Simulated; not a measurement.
# KAs4O6Br, a composed functional: a self-consistent calculation at fixed positions

Program: an electronic-structure code (development build), plane waves with its own PAW datasets. The cell is a slab in vacuum. It was generated, and needn't be a real material.

## Input

Lengths are in Å, energies in eV and positions fractional. Keys for the starting density, mixing and convergence are left out.

```yaml
crystal:
  lattice:
    - [5.27739, 0.0, 0.0]
    - [-0.597152, 8.722349, 0.0]
    - [0.0, 0.0, 20.09148817]
  atoms:
    - { symbol: K, position: [0.913652, 0.50391, 0.42306473] }
    - { symbol: As, position: [0.421953, 0.215487, 0.50159021] }
    - { symbol: As, position: [0.90761, 0.216106, 0.57362975] }
    - { symbol: As, position: [0.405307, 0.790206, 0.50111112] }
    - { symbol: As, position: [0.909718, 0.802911, 0.57693527] }
    - { symbol: O, position: [0.663358, 0.315981, 0.54012059] }
    - { symbol: O, position: [0.157526, 0.308193, 0.54101849] }
    - { symbol: O, position: [0.420214, 0.31667, 0.42348965] }
    - { symbol: O, position: [0.412702, 0.689254, 0.42641755] }
    - { symbol: O, position: [0.149342, 0.693437, 0.54148766] }
    - { symbol: O, position: [0.644799, 0.691667, 0.53812797] }
    - { symbol: Br, position: [0.921541, 0.001727, 0.42656097] }
kpoints:
  mp_grid: { grid: [4, 2, 1], shift: [0.0, 0.0, 0.0] }
magnetization:
  spin_polarized: false
scf:
  occupations: { method: fermi_dirac, width: 0.0644 }
  lower_state_search: "off"
hamiltonian:
  pseudopotentials: { kind: paw }
  xc: { exchange: { slater: 0.65, b88: 0.35 }, correlation: pbesol }
efield:
  axis: 3
  dipole_correction: true
  amplitude: 0.239
basis:
  ecutwfc: 420
```

## Result

- Free energy: -26695.8553 eV per cell, -2224.6546 eV per atom (its zero depends on the PAW datasets)
- Energy extrapolated to zero smearing: -26695.8158 eV per cell
- Valence electrons: 112
- k-points at the start of the run: 6
- Spin: not polarised

Electrons near each atom are the smooth valence density's integral over a sphere (radii in Å: K 1.40, As 1.40, O 0.95, Br 1.40). The spheres may overlap, only waves up to 11 Å⁻¹ are summed, and the values aren't ionic charges.

| Atom | Electrons |
|---|---|
| K 1 | 7.77 |
| As 2 | 15.34 |
| As 3 | 15.22 |
| As 4 | 15.57 |
| As 5 | 14.47 |
| O 6 | 5.86 |
| O 7 | 5.84 |
| O 8 | 5.51 |
| O 9 | 5.56 |
| O 10 | 5.77 |
| O 11 | 5.74 |
| Br 12 | 5.86 |

Long-wave Fourier components of the smooth valence density, as its integral over the cell times exp(-iG·r), in electrons:

| h k l | d, Å | Re | Im |
|---|---|---|---|
| 0 0 1 | 20.091 | -104 | 6.86 |
| 0 0 2 | 10.046 | 81.4 | -13.0 |
| 0 1 0 | 8.722 | -0.77 | -0.19 |
| 0 1 1 | 8.001 | 0.67 | 4.48 |
| 0 1 -1 | 8.001 | 0.65 | -4.01 |
| 0 0 3 | 6.697 | -51.4 | 17.9 |
| 0 1 2 | 6.586 | -0.43 | -7.40 |
| 0 1 -2 | 6.586 | -0.08 | 6.75 |
| 0 1 3 | 5.312 | -0.01 | 7.93 |
| 0 1 -3 | 5.312 | -1.13 | -7.14 |
| 1 0 0 | 5.265 | 0.45 | 1.13 |
| 1 0 1 | 5.093 | -3.79 | 9.61 |
| 1 0 -1 | 5.093 | 7.85 | -8.75 |
| 0 0 4 | 5.023 | 21.4 | -20.9 |

This state isn't known to be the ground state.
